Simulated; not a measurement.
# NiIr5Hf2B8, r2SCAN: a self-consistent calculation at fixed positions

Program: an electronic-structure code (development build), plane waves with its own PAW datasets. The cell is a crystal's, with a point defect. It was generated, and needn't be a real material.

## Input

Lengths are in Å, energies in eV and positions fractional. Keys for the starting density, mixing and convergence are left out.

```yaml
crystal:
  lattice:
    - [7.532127, 0.024963, -0.112477]
    - [-3.744445, 6.313922, 0.119406]
    - [-0.051962, 0.033696, 3.521557]
  atoms:
    - { symbol: Ni, position: [0.043641, 0.292541, 0.287938] }
    - { symbol: Ir, position: [0.756241, 0.098231, 0.750626] }
    - { symbol: Ir, position: [0.689472, 0.768614, 0.25598] }
    - { symbol: Ir, position: [0.91169, 0.649802, 0.756181] }
    - { symbol: Ir, position: [0.218194, 0.917209, 0.199183] }
    - { symbol: Ir, position: [0.344094, 0.256383, 0.778747] }
    - { symbol: Hf, position: [0.324141, 0.641283, 0.729857] }
    - { symbol: Hf, position: [0.660026, 0.324959, 0.263611] }
    - { symbol: B, position: [0.003298, 0.001501, 0.008283] }
    - { symbol: B, position: [0.000933, 0.990838, 0.479304] }
    - { symbol: B, position: [0.392327, 0.432351, 0.294978] }
    - { symbol: B, position: [0.959534, 0.361935, 0.772555] }
    - { symbol: B, position: [0.54686, 0.949501, 0.214672] }
    - { symbol: B, position: [0.612163, 0.572001, 0.771423] }
    - { symbol: B, position: [0.042097, 0.5973, 0.227566] }
    - { symbol: B, position: [0.450826, 0.035235, 0.754612] }
kpoints:
  mp_grid: { grid: [3, 3, 5], shift: [0.5, 0.5, 0.5] }
magnetization:
  spin_polarized: false
scf:
  occupations: { method: methfessel_paxton, width: 0.2288 }
  lower_state_search: "off"
hamiltonian:
  pseudopotentials: { kind: paw }
  xc: r2scan
basis:
  ecutwfc: 500
```

## Result

- Free energy: -98311.8254 eV per cell, -6144.4891 eV per atom (its zero depends on the PAW datasets)
- Energy extrapolated to zero smearing: -98311.8238 eV per cell
- Valence electrons: 179
- k-points at the start of the run: 23
- Spin: not polarised

Electrons near each atom are the smooth valence density's integral over a sphere (radii in Å: Ni 1.38, Ir 1.40, Hf 1.40, B 1.15). The spheres may overlap, only waves up to 11 Å⁻¹ are summed, and the values aren't ionic charges.

| Atom | Electrons |
|---|---|
| Ni 1 | 18.36 |
| Ir 2 | 16.91 |
| Ir 3 | 16.56 |
| Ir 4 | 16.64 |
| Ir 5 | 16.61 |
| Ir 6 | 16.63 |
| Hf 7 | 24.13 |
| Hf 8 | 24.29 |
| B 9 | 3.34 |
| B 10 | 3.27 |
| B 11 | 3.16 |
| B 12 | 3.74 |
| B 13 | 3.17 |
| B 14 | 3.36 |
| B 15 | 3.28 |
| B 16 | 3.21 |

Long-wave Fourier components of the smooth valence density, as its integral over the cell times exp(-iG·r), in electrons:

| h k l | d, Å | Re | Im |
|---|---|---|---|
| 1 0 0 | 6.491 | -3.32 | 3.90 |
| 1 -1 0 | 6.450 | -8.29 | 1.27 |
| 0 1 0 | 6.325 | -10.8 | -8.24 |
| 2 -1 0 | 3.765 | 7.25 | 1.69 |
| 1 1 0 | 3.691 | 13.8 | 1.71 |
| 1 -2 0 | 3.668 | 6.75 | -5.82 |
| 0 0 1 | 3.520 | -1.12 | -2.59 |
| 2 0 0 | 3.245 | -25.4 | -0.54 |
| 2 -2 0 | 3.225 | -39.1 | -0.59 |
| 0 2 0 | 3.163 | -33.8 | -3.04 |
| 1 -1 -1 | 3.137 | 15.4 | -6.35 |
| 1 0 -1 | 3.115 | -19.0 | 3.57 |
| 0 1 1 | 3.102 | -12.3 | -4.66 |
| 1 0 1 | 3.074 | 16.9 | -9.04 |

This state isn't known to be the ground state.
